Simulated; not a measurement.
# Pb4Br4F4, PBE: a self-consistent calculation at fixed positions

Program: an electronic-structure code (development build), plane waves with its own PAW datasets. The cell is disordered. It was generated, and needn't be a real material.

## Input

Lengths are in Å, energies in eV and positions fractional. Keys for the starting density, mixing and convergence are left out.

```yaml
crystal:
  lattice:
    - [5.920327, 0.519541, 0.0359]
    - [0.852148, 8.273812, 0.605779]
    - [-1.122957, -0.440214, 5.645405]
  atoms:
    - { symbol: Pb, position: [0.664603, 0.291365, 0.35886] }
    - { symbol: Pb, position: [0.032888, 0.687938, 0.023881] }
    - { symbol: Pb, position: [0.225021, 0.86768, 0.555451] }
    - { symbol: Pb, position: [0.861424, 0.088183, 0.9096] }
    - { symbol: Br, position: [0.31259, 0.19935, 0.798812] }
    - { symbol: Br, position: [0.511184, 0.832146, 0.078556] }
    - { symbol: Br, position: [0.501742, 0.505805, 0.863245] }
    - { symbol: Br, position: [0.733549, 0.646195, 0.52079] }
    - { symbol: F, position: [0.038246, 0.443723, 0.32471] }
    - { symbol: F, position: [0.12614, 0.194348, 0.36934] }
    - { symbol: F, position: [0.3457, 0.560155, 0.405826] }
    - { symbol: F, position: [0.679616, 0.953084, 0.489576] }
kpoints:
  mp_grid: { grid: [3, 3, 3], shift: [0.0, 0.5, 0.0] }
magnetization:
  spin_polarized: false
scf:
  occupations: { method: fermi_dirac }
  lower_state_search: "off"
hamiltonian:
  pseudopotentials: { kind: paw }
  xc: pbe
basis:
  ecutwfc: 420
```

## Result

- Free energy: -61989.2720 eV per cell, -5165.7727 eV per atom (its zero depends on the PAW datasets)
- Energy extrapolated to zero smearing: -61989.1816 eV per cell
- Valence electrons: 112
- k-points at the start of the run: 14
- Spin: not polarised

Electrons near each atom are the smooth valence density's integral over a sphere (radii in Å: Pb 1.40, Br 1.40, F 0.96). The spheres may overlap, only waves up to 11 Å⁻¹ are summed, and the values aren't ionic charges.

| Atom | Electrons |
|---|---|
| Pb 1 | 11.69 |
| Pb 2 | 11.76 |
| Pb 3 | 11.73 |
| Pb 4 | 11.78 |
| Br 5 | 5.99 |
| Br 6 | 6.02 |
| Br 7 | 5.99 |
| Br 8 | 5.98 |
| F 9 | 6.57 |
| F 10 | 6.59 |
| F 11 | 6.63 |
| F 12 | 6.61 |

Long-wave Fourier components of the smooth valence density, as its integral over the cell times exp(-iG·r), in electrons:

| h k l | d, Å | Re | Im |
|---|---|---|---|
| 0 1 0 | 8.189 | 2.17 | 2.50 |
| 1 0 0 | 5.726 | 5.15 | -0.18 |
| 0 0 1 | 5.662 | -12.1 | -7.94 |
| 1 1 0 | 5.171 | 12.6 | 5.07 |
| 0 1 1 | 4.685 | -4.13 | 16.6 |
| 0 1 -1 | 4.630 | 6.29 | -8.79 |
| 1 0 -1 | 4.483 | 7.44 | 8.28 |
| 1 -1 0 | 4.326 | -6.18 | 4.24 |
| 1 1 -1 | 4.181 | 0.13 | 6.04 |
| 0 2 0 | 4.094 | -4.39 | -5.19 |
| 1 -1 -1 | 3.723 | -2.16 | -10.2 |
| 1 0 1 | 3.685 | 9.81 | 1.84 |
| 1 2 0 | 3.673 | -1.04 | -8.37 |
| 1 1 1 | 3.536 | -0.55 | 15.2 |

This state isn't known to be the ground state.
